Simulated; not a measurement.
# LuMn5ZnGe6, r2SCAN: a self-consistent calculation at fixed positions

Program: an electronic-structure code (development build), plane waves with its own PAW datasets. The cell is a crystal's, with a point defect. It was generated, and needn't be a real material.

## Input

Lengths are in Å, energies in eV and positions fractional. Keys for the starting density, mixing and convergence are left out.

```yaml
crystal:
  lattice:
    - [5.198464, -0.004564, 0.003347]
    - [-2.603185, 4.499195, 0.000796]
    - [0.005224, 0.004451, 8.125755]
  atoms:
    - { symbol: Lu, position: [0.010184, 0.00665, 0.992203] }
    - { symbol: Mn, position: [0.499043, 0.991725, 0.244969] }
    - { symbol: Zn, position: [0.480657, 0.493249, 0.244864] }
    - { symbol: Mn, position: [0.006839, 0.498066, 0.251661] }
    - { symbol: Mn, position: [3.5e-05, 0.506127, 0.750238] }
    - { symbol: Mn, position: [0.499237, 0.502921, 0.747944] }
    - { symbol: Mn, position: [0.504985, 0.006355, 0.760198] }
    - { symbol: Ge, position: [0.336174, 0.669397, 0.495623] }
    - { symbol: Ge, position: [0.66854, 0.333835, 0.494908] }
    - { symbol: Ge, position: [0.32953, 0.660072, 0.999611] }
    - { symbol: Ge, position: [0.664481, 0.331444, 0.001616] }
    - { symbol: Ge, position: [0.007947, 0.006636, 0.346449] }
    - { symbol: Ge, position: [0.008675, 0.002647, 0.653569] }
kpoints:
  mp_grid: { grid: [4, 4, 3], shift: [0.5, 0.5, 0.0] }
magnetization:
  spin_polarized: false
scf:
  occupations: { method: fermi_dirac }
  lower_state_search: "off"
hamiltonian:
  pseudopotentials: { kind: paw }
  xc: r2scan
basis:
  ecutwfc: 500
```

## Result

- Free energy: -63405.5374 eV per cell, -4877.3490 eV per atom (its zero depends on the PAW datasets)
- Energy extrapolated to zero smearing: -63405.2567 eV per cell
- Valence electrons: 196
- k-points at the start of the run: 24
- Spin: not polarised

Electrons near each atom are the smooth valence density's integral over a sphere (radii in Å: Lu 1.40, Mn 1.40, Zn 1.40, Ge 1.40). The spheres may overlap, only waves up to 11 Å⁻¹ are summed, and the values aren't ionic charges.

| Atom | Electrons |
|---|---|
| Lu 1 | 22.95 |
| Mn 2 | 14.84 |
| Zn 3 | 11.77 |
| Mn 4 | 14.84 |
| Mn 5 | 14.79 |
| Mn 6 | 14.78 |
| Mn 7 | 14.79 |
| Ge 8 | 13.13 |
| Ge 9 | 13.09 |
| Ge 10 | 13.34 |
| Ge 11 | 13.31 |
| Ge 12 | 13.05 |
| Ge 13 | 13.07 |

Long-wave Fourier components of the smooth valence density, as its integral over the cell times exp(-iG·r), in electrons:

| h k l | d, Å | Re | Im |
|---|---|---|---|
| 0 0 1 | 8.126 | 9.88 | 3.13 |
| 1 -1 0 | 4.504 | -7.06 | 0.93 |
| 1 0 0 | 4.497 | -1.92 | -4.10 |
| 0 1 0 | 4.497 | -2.15 | -1.45 |
| 0 0 2 | 4.063 | -13.7 | 3.26 |
| 1 -1 1 | 3.940 | 8.79 | 3.76 |
| 1 -1 -1 | 3.938 | 3.97 | -3.94 |
| 1 0 1 | 3.938 | 3.92 | -2.12 |
| 0 1 1 | 3.936 | 7.23 | -2.00 |
| 0 1 -1 | 3.933 | 8.18 | 0.20 |
| 1 0 -1 | 3.932 | 7.52 | 0.14 |
| 1 -1 2 | 3.018 | 13.6 | -2.17 |
| 1 0 2 | 3.017 | 9.79 | 2.09 |
| 0 1 2 | 3.016 | 10.1 | 1.53 |

This state isn't known to be the ground state.
